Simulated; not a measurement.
# I2Mn2O8, a composed functional: a self-consistent calculation at fixed positions

Program: an electronic-structure code (development build), plane waves with its own PAW datasets. The cell is a known structure type with other elements put in, at an estimated volume. It was generated, and needn't be a real material.

## Input

Lengths are in Å, energies in eV and positions fractional. Keys for the starting density, mixing and convergence are left out.

```yaml
crystal:
  lattice:
    - [0.0, 5.10475392, 0.0]
    - [5.10475392, 0.0, 0.0]
    - [2.55237647, 2.55237647, -5.72129116]
  atoms:
    - { symbol: I, position: [0.0, 0.0, 0.0] }
    - { symbol: I, position: [0.75, 0.25, 0.5] }
    - { symbol: Mn, position: [0.5, 0.5, 0.0] }
    - { symbol: Mn, position: [0.25, 0.75, 0.5] }
    - { symbol: O, position: [0.248, 0.309, 0.822] }
    - { symbol: O, position: [0.059, 0.18, 0.322] }
    - { symbol: O, position: [0.93, 0.869, 0.822] }
    - { symbol: O, position: [0.619, 0.498, 0.322] }
    - { symbol: O, position: [0.502, 0.941, 0.678] }
    - { symbol: O, position: [0.691, 0.07, 0.178] }
    - { symbol: O, position: [0.82, 0.381, 0.678] }
    - { symbol: O, position: [0.131, 0.752, 0.178] }
kpoints:
  mp_grid: { grid: [4, 4, 3], shift: [0.0, 0.0, 0.5] }
magnetization:
  spin_polarized: false
scf:
  occupations: { method: fermi_dirac, width: 0.1223 }
  lower_state_search: "off"
hamiltonian:
  pseudopotentials: { kind: paw }
  xc: { exchange: { pbe: 0.62, rpbe: 0.38 }, correlation: lyp }
basis:
  ecutwfc: 420
```

## Result

- Free energy: -27349.7838 eV per cell, -2279.1486 eV per atom (its zero depends on the PAW datasets)
- Energy extrapolated to zero smearing: -27349.2602 eV per cell
- Valence electrons: 112
- k-points at the start of the run: 26
- Spin: not polarised

Electrons near each atom are the smooth valence density's integral over a sphere (radii in Å: I 1.40, Mn 1.40, O 0.95). The spheres may overlap, only waves up to 11 Å⁻¹ are summed, and the values aren't ionic charges.

| Atom | Electrons |
|---|---|
| I 1 | 17.53 |
| I 2 | 17.53 |
| Mn 3 | 13.73 |
| Mn 4 | 13.73 |
| O 5 | 5.86 |
| O 6 | 5.86 |
| O 7 | 5.86 |
| O 8 | 5.86 |
| O 9 | 5.86 |
| O 10 | 5.86 |
| O 11 | 5.86 |
| O 12 | 5.86 |

Long-wave Fourier components of the smooth valence density, as its integral over the cell times exp(-iG·r), in electrons:

| h k l | d, Å | Re | Im |
|---|---|---|---|
| 0 1 0 | 4.662 | 4.99 | -4.99 |
| 0 1 1 | 4.662 | 4.99 | 4.99 |
| 1 0 0 | 4.662 | 4.99 | 4.99 |
| 1 0 1 | 4.662 | 4.99 | -4.99 |
| 0 1 2 | 3.055 | 1.96 | -1.96 |
| 0 1 -1 | 3.055 | 1.96 | 1.96 |
| 1 0 2 | 3.055 | 1.96 | 1.96 |
| 1 0 -1 | 3.055 | 1.96 | -1.96 |
| 1 1 0 | 3.053 | 42.4 | 0.00 |
| 1 1 2 | 3.053 | 42.4 | 0.00 |
| 1 -1 1 | 3.053 | 42.4 | 0.00 |
| 1 -1 -1 | 3.053 | 42.4 | 0.00 |
| 0 0 2 | 2.861 | 17.6 | 0.00 |
| 0 2 1 | 2.552 | 14.5 | 0.00 |

This state isn't known to be the ground state.
